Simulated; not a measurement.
# Mg10Si4, r2SCAN: a self-consistent calculation at fixed positions

Program: an electronic-structure code (development build), plane waves with its own PAW datasets. The cell is a known structure type with other elements put in, then strained and with its atoms displaced. It was generated, and needn't be a real material.

## Input

Lengths are in Å, energies in eV and positions fractional. Keys for the starting density, mixing and convergence are left out.

```yaml
crystal:
  lattice:
    - [-0.014034, 0.083136, 5.884401]
    - [6.801931, -3.465346, 2.87777]
    - [6.721055, 3.279935, -2.909727]
  atoms:
    - { symbol: Mg, position: [0.280551, 0.256395, 0.277246] }
    - { symbol: Mg, position: [0.265051, 0.733717, 0.753501] }
    - { symbol: Mg, position: [0.715608, 0.746804, 0.719725] }
    - { symbol: Mg, position: [0.748072, 0.259191, 0.279765] }
    - { symbol: Mg, position: [0.212936, 0.506201, 0.492131] }
    - { symbol: Mg, position: [0.759371, 0.477935, 0.514953] }
    - { symbol: Si, position: [0.756617, 0.372402, 0.863717] }
    - { symbol: Si, position: [0.211108, 0.644374, 0.125257] }
    - { symbol: Si, position: [0.747901, 0.848454, 0.381268] }
    - { symbol: Si, position: [0.275675, 0.102215, 0.658252] }
    - { symbol: Mg, position: [0.141305, 0.930257, 0.24036] }
    - { symbol: Mg, position: [0.851896, 0.080491, 0.769213] }
    - { symbol: Mg, position: [0.34995, 0.224417, 0.9149] }
    - { symbol: Mg, position: [0.633506, 0.767223, 0.082754] }
kpoints:
  mp_grid: { grid: [4, 3, 3], shift: [0.0, 0.5, 0.0] }
magnetization:
  spin_polarized: false
scf:
  occupations: { method: methfessel_paxton, width: 0.0366 }
  lower_state_search: "off"
hamiltonian:
  pseudopotentials: { kind: paw }
  xc: r2scan
basis:
  ecutwfc: 500
```

## Result

- Free energy: -21820.0250 eV per cell, -1558.5732 eV per atom (its zero depends on the PAW datasets)
- Energy extrapolated to zero smearing: -21820.0248 eV per cell
- Valence electrons: 116
- k-points at the start of the run: 19
- Spin: not polarised

Electrons near each atom are the smooth valence density's integral over a sphere (radii in Å: Mg 1.40, Si 1.40). The spheres may overlap, only waves up to 11 Å⁻¹ are summed, and the values aren't ionic charges.

| Atom | Electrons |
|---|---|
| Mg 1 | 8.92 |
| Mg 2 | 8.91 |
| Mg 3 | 8.99 |
| Mg 4 | 8.88 |
| Mg 5 | 9.09 |
| Mg 6 | 9.12 |
| Si 7 | 3.25 |
| Si 8 | 3.23 |
| Si 9 | 3.29 |
| Si 10 | 3.31 |
| Mg 11 | 8.90 |
| Mg 12 | 8.97 |
| Mg 13 | 8.97 |
| Mg 14 | 9.02 |

Long-wave Fourier components of the smooth valence density, as its integral over the cell times exp(-iG·r), in electrons:

| h k l | d, Å | Re | Im |
|---|---|---|---|
| 0 1 1 | 6.760 | 4.69 | 1.76 |
| 0 1 0 | 6.161 | -1.28 | -0.51 |
| 0 0 1 | 6.026 | -5.23 | 1.22 |
| 1 0 -1 | 5.402 | -2.08 | -1.08 |
| 1 1 0 | 5.386 | -0.28 | -2.03 |
| 1 0 0 | 4.519 | -1.81 | 0.02 |
| 1 1 -1 | 4.395 | -2.07 | -0.54 |
| 0 2 1 | 3.809 | -5.76 | -2.65 |
| 1 -1 -1 | 3.795 | 17.5 | 1.65 |
| 1 1 1 | 3.720 | -6.93 | -0.45 |
| 0 1 2 | 3.714 | -3.78 | 1.36 |
| 1 2 0 | 3.709 | 16.5 | -1.05 |
| 1 0 -2 | 3.660 | -14.4 | 0.17 |
| 1 -1 -2 | 3.584 | -6.07 | 1.82 |

This state isn't known to be the ground state.
